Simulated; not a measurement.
# Sb2Be2Na2, PBE: a self-consistent calculation at fixed positions

Program: an electronic-structure code (development build), plane waves with its own PAW datasets. The cell is a slab in vacuum. It was generated, and needn't be a real material.

## Input

Lengths are in Å, energies in eV and positions fractional. Keys for the starting density, mixing and convergence are left out.

```yaml
crystal:
  lattice:
    - [4.165475, 0.0, 0.0]
    - [-0.0061, 9.241513, 0.0]
    - [0.0, 0.0, 19.42834614]
  atoms:
    - { symbol: Sb, position: [0.95637, 0.753599, 0.557824] }
    - { symbol: Sb, position: [0.424814, 0.261368, 0.4956026] }
    - { symbol: Be, position: [0.930139, 0.254421, 0.56249493] }
    - { symbol: Be, position: [0.41075, 0.753138, 0.50330791] }
    - { symbol: Na, position: [0.908226, 0.992049, 0.43838634] }
    - { symbol: Na, position: [0.91561, 0.490148, 0.43750507] }
kpoints:
  mp_grid: { grid: [4, 2, 1], shift: [0.5, 0.5, 0.0] }
magnetization:
  spin_polarized: false
scf:
  occupations: { method: gaussian, width: 0.0138 }
  lower_state_search: "off"
hamiltonian:
  pseudopotentials: { kind: paw }
  xc: pbe
efield:
  axis: 3
  dipole_correction: true
basis:
  ecutwfc: 420
```

## Result

- Free energy: -16124.3465 eV per cell, -2687.3911 eV per atom (its zero depends on the PAW datasets)
- Energy extrapolated to zero smearing: -16124.3465 eV per cell
- Valence electrons: 52
- k-points at the start of the run: 4
- Spin: not polarised

Electrons near each atom are the smooth valence density's integral over a sphere (radii in Å: Sb 1.40, Be 1.31, Na 1.40). The spheres may overlap, only waves up to 11 Å⁻¹ are summed, and the values aren't ionic charges.

| Atom | Electrons |
|---|---|
| Sb 1 | 13.17 |
| Sb 2 | 13.16 |
| Be 3 | 1.40 |
| Be 4 | 1.73 |
| Na 5 | 8.19 |
| Na 6 | 8.20 |

Long-wave Fourier components of the smooth valence density, as its integral over the cell times exp(-iG·r), in electrons:

| h k l | d, Å | Re | Im |
|---|---|---|---|
| 0 0 1 | 19.428 | -48.8 | -1.01 |
| 0 0 2 | 9.714 | 40.2 | 2.05 |
| 0 1 0 | 9.242 | -0.69 | 0.00 |
| 0 1 1 | 8.345 | -4.18 | 0.94 |
| 0 1 -1 | 8.345 | 5.55 | 0.62 |
| 0 1 2 | 6.696 | 8.13 | -3.20 |
| 0 1 -2 | 6.696 | -9.45 | -2.63 |
| 0 0 3 | 6.476 | -28.2 | -3.03 |
| 0 1 3 | 5.303 | -10.5 | 6.19 |
| 0 1 -3 | 5.303 | 11.8 | 5.51 |
| 0 0 4 | 4.857 | 15.2 | 3.70 |
| 0 2 0 | 4.621 | -10.4 | 4.00 |
| 0 2 1 | 4.495 | 10.9 | -13.5 |
| 0 2 -1 | 4.495 | 9.95 | 5.87 |

This state isn't known to be the ground state.
